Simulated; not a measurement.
# Ti4O11Sr4, r2SCAN: a self-consistent calculation at fixed positions

Program: an electronic-structure code (development build), plane waves with its own PAW datasets. The cell is a crystal's, with a point defect. It was generated, and needn't be a real material.

## Input

Lengths are in Å, energies in eV and positions fractional. Keys for the starting density, mixing and convergence are left out.

```yaml
crystal:
  lattice:
    - [3.96189625, 3.96189625, 0.0]
    - [-3.96189625, 3.96189625, 0.0]
    - [0.0, 0.0, 7.9237925]
  atoms:
    - { symbol: Ti, position: [0.0, 0.0, 0.0] }
    - { symbol: Ti, position: [0.0, 0.0, 0.5] }
    - { symbol: Ti, position: [0.5, 0.5, 0.998244052], spin: 1.0 }
    - { symbol: Ti, position: [0.5, 0.5, 0.501755948], spin: 1.0 }
    - { symbol: O, position: [0.25, 0.75, 0.0] }
    - { symbol: O, position: [0.25, 0.75, 0.5] }
    - { symbol: O, position: [0.75, 0.25, 0.0] }
    - { symbol: O, position: [0.75, 0.25, 0.5] }
    - { symbol: O, position: [0.25, 0.25, 0.0] }
    - { symbol: O, position: [0.25, 0.25, 0.5] }
    - { symbol: O, position: [0.75, 0.75, 0.0] }
    - { symbol: O, position: [0.75, 0.75, 0.5] }
    - { symbol: O, position: [0.0, 0.0, 0.25] }
    - { symbol: O, position: [0.0, 0.0, 0.75] }
    - { symbol: O, position: [0.5, 0.5, 0.25] }
    - { symbol: Sr, position: [0.5, 0.0, 0.25] }
    - { symbol: Sr, position: [0.5, 0.0, 0.75] }
    - { symbol: Sr, position: [0.0, 0.5, 0.25] }
    - { symbol: Sr, position: [0.0, 0.5, 0.75] }
kpoints:
  mp_grid: { grid: [3, 3, 3], shift: [0.5, 0.5, 0.0] }
magnetization:
  spin_polarized: true
scf:
  occupations: { method: fermi_dirac, width: 0.0308 }
hamiltonian:
  pseudopotentials: { kind: paw }
  xc: r2scan
basis:
  ecutwfc: 500
```

## Result

- Free energy: -30526.3311 eV per cell, -1606.6490 eV per atom (its zero depends on the PAW datasets)
- Energy extrapolated to zero smearing: -30526.3252 eV per cell
- Valence electrons: 154
- k-points at the start of the run: 6
- Spin: collinear, with every site's spin moment under 0.01 μB

Electrons near each atom are the smooth valence density's integral over a sphere (radii in Å: Ti 1.40, O 0.95, Sr 1.40). The spheres may overlap, only waves up to 11 Å⁻¹ are summed, and the values aren't ionic charges.

| Atom | Electrons |
|---|---|
| Ti 1 | 11.78 |
| Ti 2 | 11.78 |
| Ti 3 | 11.54 |
| Ti 4 | 11.54 |
| O 5 | 5.74 |
| O 6 | 5.74 |
| O 7 | 5.74 |
| O 8 | 5.74 |
| O 9 | 5.74 |
| O 10 | 5.74 |
| O 11 | 5.74 |
| O 12 | 5.74 |
| O 13 | 5.75 |
| O 14 | 5.75 |
| O 15 | 5.73 |
| Sr 16 | 8.01 |
| Sr 17 | 8.03 |
| Sr 18 | 8.01 |
| Sr 19 | 8.03 |

Long-wave Fourier components of the smooth valence density, as its integral over the cell times exp(-iG·r), in electrons:

| h k l | d, Å | Re | Im |
|---|---|---|---|
| 0 0 1 | 7.924 | 0.00 | -5.53 |
| 0 1 0 | 5.603 | 5.52 | 0.00 |
| 1 0 0 | 5.603 | 5.52 | 0.00 |
| 0 1 1 | 4.575 | 0.00 | 5.13 |
| 0 1 -1 | 4.575 | 0.00 | -5.13 |
| 1 0 1 | 4.575 | 0.00 | 5.13 |
| 1 0 -1 | 4.575 | 0.00 | -5.13 |
| 1 1 0 | 3.962 | 25.6 | 0.00 |
| 0 0 2 | 3.962 | 35.6 | 0.00 |
| 1 -1 0 | 3.962 | 25.6 | 0.00 |
| 1 1 1 | 3.544 | 0.00 | -4.69 |
| 1 1 -1 | 3.544 | 0.00 | 4.69 |
| 1 -1 1 | 3.544 | 0.00 | -4.69 |
| 1 -1 -1 | 3.544 | 0.00 | 4.69 |

This state isn't known to be the ground state.
